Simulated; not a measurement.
# F6HgSn, PBE: a self-consistent calculation at fixed positions

Program: an electronic-structure code (development build), plane waves with its own PAW datasets. The cell is disordered. It was generated, and needn't be a real material.

## Input

Lengths are in Å, energies in eV and positions fractional. Keys for the starting density, mixing and convergence are left out.

```yaml
crystal:
  lattice:
    - [5.026105, -0.533031, -0.637742]
    - [0.485194, 5.479636, 0.50794]
    - [-1.019039, 0.062572, 4.743604]
  atoms:
    - { symbol: F, position: [0.36373, 0.060461, 0.044977] }
    - { symbol: F, position: [0.604173, 0.669233, 0.41453] }
    - { symbol: F, position: [0.610075, 0.385927, 0.147188] }
    - { symbol: F, position: [0.034637, 0.501247, 0.745157] }
    - { symbol: F, position: [0.438693, 0.611945, 0.758889] }
    - { symbol: F, position: [0.11163, 0.193789, 0.367345] }
    - { symbol: Hg, position: [0.046018, 0.72295, 0.227211] }
    - { symbol: Sn, position: [0.672577, 0.109283, 0.668051] }
kpoints:
  mp_grid: { grid: [4, 3, 4], shift: [0.5, 0.0, 0.5] }
magnetization:
  spin_polarized: false
scf:
  occupations: { method: fermi_dirac }
  lower_state_search: "off"
hamiltonian:
  pseudopotentials: { kind: paw }
  xc: pbe
basis:
  ecutwfc: 420
```

## Result

- Free energy: -24677.1233 eV per cell, -3084.6404 eV per atom (its zero depends on the PAW datasets)
- Energy extrapolated to zero smearing: -24677.0021 eV per cell
- Valence electrons: 76
- k-points at the start of the run: 24
- Spin: not polarised

Electrons near each atom are the smooth valence density's integral over a sphere (radii in Å: F 0.96, Hg 1.40, Sn 1.40). The spheres may overlap, only waves up to 11 Å⁻¹ are summed, and the values aren't ionic charges.

| Atom | Electrons |
|---|---|
| F 1 | 6.51 |
| F 2 | 6.49 |
| F 3 | 6.46 |
| F 4 | 6.49 |
| F 5 | 6.45 |
| F 6 | 6.54 |
| Hg 7 | 18.08 |
| Sn 8 | 11.62 |

Long-wave Fourier components of the smooth valence density, as its integral over the cell times exp(-iG·r), in electrons:

| h k l | d, Å | Re | Im |
|---|---|---|---|
| 0 1 0 | 5.505 | -5.43 | 6.59 |
| 1 0 0 | 4.807 | 1.65 | -0.10 |
| 0 0 1 | 4.564 | -2.44 | -8.77 |
| 1 0 -1 | 4.042 | 5.43 | 6.37 |
| 0 1 1 | 3.659 | 9.67 | 0.06 |
| 1 -1 0 | 3.622 | -8.15 | -8.76 |
| 1 1 0 | 3.619 | 0.95 | 8.38 |
| 0 1 -1 | 3.384 | -9.35 | -0.06 |
| 1 -1 -1 | 3.374 | 18.2 | -4.96 |
| 1 1 -1 | 3.153 | 1.63 | 5.06 |
| 1 0 1 | 2.871 | -7.51 | -17.1 |
| 0 2 0 | 2.752 | -5.70 | -22.5 |
| 1 1 1 | 2.599 | -1.00 | 1.88 |
| 1 -1 1 | 2.495 | -24.2 | -21.8 |

This state isn't known to be the ground state.
